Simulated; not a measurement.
# YNaSe2, r2SCAN: a self-consistent calculation at fixed positions

Program: an electronic-structure code (development build), plane waves with its own PAW datasets. The cell is a known structure type with other elements put in, at an estimated volume. It was generated, and needn't be a real material.

## Input

Lengths are in Å, energies in eV and positions fractional. Keys for the starting density, mixing and convergence are left out.

```yaml
crystal:
  lattice:
    - [4.05431, 0.0, 0.0]
    - [-2.027155, 3.511139, 0.0]
    - [-2.027155, 1.17038, 6.779361]
  atoms:
    - { symbol: "Y", position: [0.5, 0.5, 0.5] }
    - { symbol: Na, position: [0.0, 0.0, 0.0] }
    - { symbol: Se, position: [0.2426, 0.7574, 0.7278] }
    - { symbol: Se, position: [0.7574, 0.2426, 0.2722] }
kpoints:
  mp_grid: { grid: [5, 5, 3], shift: [0.5, 0.5, 0.5] }
magnetization:
  spin_polarized: false
scf:
  occupations: { method: fermi_dirac }
  lower_state_search: "off"
hamiltonian:
  pseudopotentials: { kind: paw }
  xc: r2scan
basis:
  ecutwfc: 500
```

## Result

- Free energy: -16312.5116 eV per cell, -4078.1279 eV per atom (its zero depends on the PAW datasets)
- Energy extrapolated to zero smearing: -16312.5116 eV per cell
- Valence electrons: 52
- k-points at the start of the run: 24
- Spin: not polarised

Electrons near each atom are the smooth valence density's integral over a sphere (radii in Å: Y 1.40, Na 1.40, Se 1.40). The spheres may overlap, only waves up to 11 Å⁻¹ are summed, and the values aren't ionic charges.

| Atom | Electrons |
|---|---|
| Y 1 | 8.82 |
| Na 2 | 8.23 |
| Se 3 | 15.23 |
| Se 4 | 15.23 |

Long-wave Fourier components of the smooth valence density, as its integral over the cell times exp(-iG·r), in electrons:

| h k l | d, Å | Re | Im |
|---|---|---|---|
| 0 0 1 | 6.779 | -4.96 | 0.00 |
| 1 -1 -1 | 3.460 | 2.11 | 0.00 |
| 0 1 0 | 3.460 | 2.11 | 0.00 |
| 1 0 0 | 3.460 | 2.11 | 0.00 |
| 0 0 2 | 3.390 | -9.82 | 0.00 |
| 1 -1 0 | 3.319 | -10.6 | 0.00 |
| 0 1 1 | 3.319 | -10.6 | 0.00 |
| 1 0 -1 | 3.319 | -10.6 | 0.00 |
| 0 1 -1 | 2.889 | 32.5 | 0.00 |
| 1 0 1 | 2.889 | 32.5 | 0.00 |
| 1 -1 -2 | 2.889 | 32.5 | 0.00 |
| 0 1 2 | 2.658 | 6.48 | 0.00 |
| 1 0 -2 | 2.658 | 6.48 | 0.00 |
| 1 -1 1 | 2.658 | 6.48 | 0.00 |

This state isn't known to be the ground state.
